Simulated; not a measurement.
# Sc3Co4C4CdN, BLYP: a self-consistent calculation at fixed positions

Program: an electronic-structure code (development build), plane waves with its own PAW datasets. The cell is a stack of two films. It was generated, and needn't be a real material.

## Input

Lengths are in Å, energies in eV and positions fractional. Keys for the starting density, mixing and convergence are left out.

```yaml
crystal:
  lattice:
    - [3.65634, 0.000196, 0.01033]
    - [-0.000223, -4.174816, -0.003054]
    - [0.029948, 0.00779, 10.51822]
  atoms:
    - { symbol: Sc, position: [0.398219, 0.401979, 0.497842] }
    - { symbol: Sc, position: [0.399203, 0.924554, 0.2755] }
    - { symbol: Sc, position: [0.906367, 0.418416, 0.142178] }
    - { symbol: Co, position: [0.900816, 0.906187, 0.501915] }
    - { symbol: C, position: [0.405787, 0.08032, 0.07023] }
    - { symbol: C, position: [0.409769, 0.740955, 0.068784] }
    - { symbol: C, position: [0.893363, 0.243892, 0.358367] }
    - { symbol: C, position: [0.906152, 0.57094, 0.354971] }
    - { symbol: Cd, position: [0.116052, 0.72453, 0.695615] }
    - { symbol: Co, position: [0.61829, 0.228264, 0.688042] }
    - { symbol: Co, position: [0.586352, 0.722649, 0.877449] }
    - { symbol: Co, position: [0.104783, 0.244488, 0.878935] }
    - { symbol: "N", position: [0.605314, 0.227657, 0.882586] }
kpoints:
  mp_grid: { grid: [5, 4, 2], shift: [0.5, 0.0, 0.5] }
magnetization:
  spin_polarized: false
scf:
  occupations: { method: fermi_dirac }
  lower_state_search: "off"
hamiltonian:
  pseudopotentials: { kind: paw }
  xc: blyp
total_charge: -1
basis:
  ecutwfc: 420
```

## Result

- Free energy: -36608.9429 eV per cell, -2816.0725 eV per atom (its zero depends on the PAW datasets)
- Energy extrapolated to zero smearing: -36608.7547 eV per cell
- Valence electrons: 143
- k-points at the start of the run: 20
- Spin: not polarised

Electrons near each atom are the smooth valence density's integral over a sphere (radii in Å: Sc 1.40, Co 1.39, C 1.06, Cd 1.40, N 1.02). The spheres may overlap, only waves up to 11 Å⁻¹ are summed, and the values aren't ionic charges.

| Atom | Electrons |
|---|---|
| Sc 1 | 10.00 |
| Sc 2 | 9.90 |
| Sc 3 | 9.80 |
| Co 4 | 17.12 |
| C 5 | 4.03 |
| C 6 | 4.09 |
| C 7 | 4.28 |
| C 8 | 4.26 |
| Cd 9 | 19.17 |
| Co 10 | 16.87 |
| Co 11 | 16.82 |
| Co 12 | 17.39 |
| N 13 | 4.98 |

Long-wave Fourier components of the smooth valence density, as its integral over the cell times exp(-iG·r), in electrons:

| h k l | d, Å | Re | Im |
|---|---|---|---|
| 0 0 1 | 10.518 | -5.24 | 32.1 |
| 0 0 2 | 5.259 | -6.00 | 8.49 |
| 0 1 0 | 4.175 | 3.48 | 0.33 |
| 0 1 -1 | 3.882 | -8.89 | -4.89 |
| 0 1 1 | 3.878 | -7.18 | -8.74 |
| 1 0 0 | 3.656 | 2.58 | 3.86 |
| 0 0 3 | 3.506 | -12.6 | 6.10 |
| 1 0 1 | 3.460 | -9.90 | -6.51 |
| 1 0 -1 | 3.447 | -10.2 | -2.92 |
| 0 1 -2 | 3.272 | 1.51 | -2.40 |
| 0 1 2 | 3.268 | 4.89 | 2.55 |
| 1 0 2 | 3.010 | 3.77 | 1.48 |
| 1 0 -2 | 2.994 | 4.47 | 8.34 |
| 1 -1 0 | 2.751 | -3.94 | -0.38 |

This state isn't known to be the ground state.
